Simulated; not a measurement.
# Sn2Mn2Co4C, r2SCAN: a self-consistent calculation at fixed positions

Program: an electronic-structure code (development build), plane waves with its own PAW datasets. The cell is a crystal's, with a point defect. It was generated, and needn't be a real material.

## Input

Lengths are in Å, energies in eV and positions fractional. Keys for the starting density, mixing and convergence are left out.

```yaml
crystal:
  lattice:
    - [-2.937108, 6.302723, 3.08202]
    - [3.266945, 0.146476, 3.118906]
    - [3.263135, 3.239232, 0.150286]
  atoms:
    - { symbol: Sn, position: [0.258267, 0.750448, 0.495613] }
    - { symbol: Sn, position: [0.752282, 0.251543, 0.500782] }
    - { symbol: Mn, position: [0.000243, 0.990014, 0.983772] }
    - { symbol: Mn, position: [0.498556, 0.484419, 0.006787] }
    - { symbol: Co, position: [0.122038, 0.380875, 0.249116] }
    - { symbol: Co, position: [0.624999, 0.881093, 0.251819] }
    - { symbol: Co, position: [0.37309, 0.121739, 0.749079] }
    - { symbol: Co, position: [0.872961, 0.639621, 0.741431] }
    - { symbol: C, position: [0.542539, 0.133304, 0.381315] }
kpoints:
  mp_grid: { grid: [3, 5, 5], shift: [0.0, 0.5, 0.0] }
magnetization:
  spin_polarized: false
scf:
  occupations: { method: gaussian, width: 0.1414 }
  lower_state_search: "off"
hamiltonian:
  pseudopotentials: { kind: paw }
  xc: r2scan
total_charge: 1
basis:
  ecutwfc: 500
```

## Result

- Free energy: -40669.7212 eV per cell, -4518.8579 eV per atom (its zero depends on the PAW datasets)
- Energy extrapolated to zero smearing: -40669.5957 eV per cell
- Valence electrons: 129
- k-points at the start of the run: 38
- Spin: not polarised

Electrons near each atom are the smooth valence density's integral over a sphere (radii in Å: Sn 1.40, Mn 1.40, Co 1.39, C 1.06). The spheres may overlap, only waves up to 11 Å⁻¹ are summed, and the values aren't ionic charges.

| Atom | Electrons |
|---|---|
| Sn 1 | 12.29 |
| Sn 2 | 12.51 |
| Mn 3 | 14.18 |
| Mn 4 | 14.96 |
| Co 5 | 16.48 |
| Co 6 | 17.47 |
| Co 7 | 17.12 |
| Co 8 | 16.46 |
| C 9 | 4.83 |

Long-wave Fourier components of the smooth valence density, as its integral over the cell times exp(-iG·r), in electrons:

| h k l | d, Å | Re | Im |
|---|---|---|---|
| 1 0 0 | 7.061 | -3.75 | 1.03 |
| 0 1 1 | 3.939 | -3.54 | 2.02 |
| 1 1 1 | 3.784 | 7.71 | 2.23 |
| 1 0 1 | 3.780 | 2.37 | 2.07 |
| 0 1 0 | 3.678 | 2.98 | -1.49 |
| 1 -1 0 | 3.558 | 1.90 | -2.71 |
| 0 0 1 | 3.545 | 1.27 | -1.43 |
| 2 0 0 | 3.531 | 6.53 | 0.03 |
| 1 -1 -1 | 3.176 | -11.1 | -5.21 |
| 2 0 1 | 3.154 | -15.8 | -2.56 |
| 1 1 0 | 3.029 | -14.6 | 4.70 |
| 2 1 1 | 2.944 | -2.90 | 2.19 |
| 2 -1 0 | 2.838 | 3.36 | 2.14 |
| 1 0 -1 | 2.781 | 1.20 | -3.84 |

This state isn't known to be the ground state.
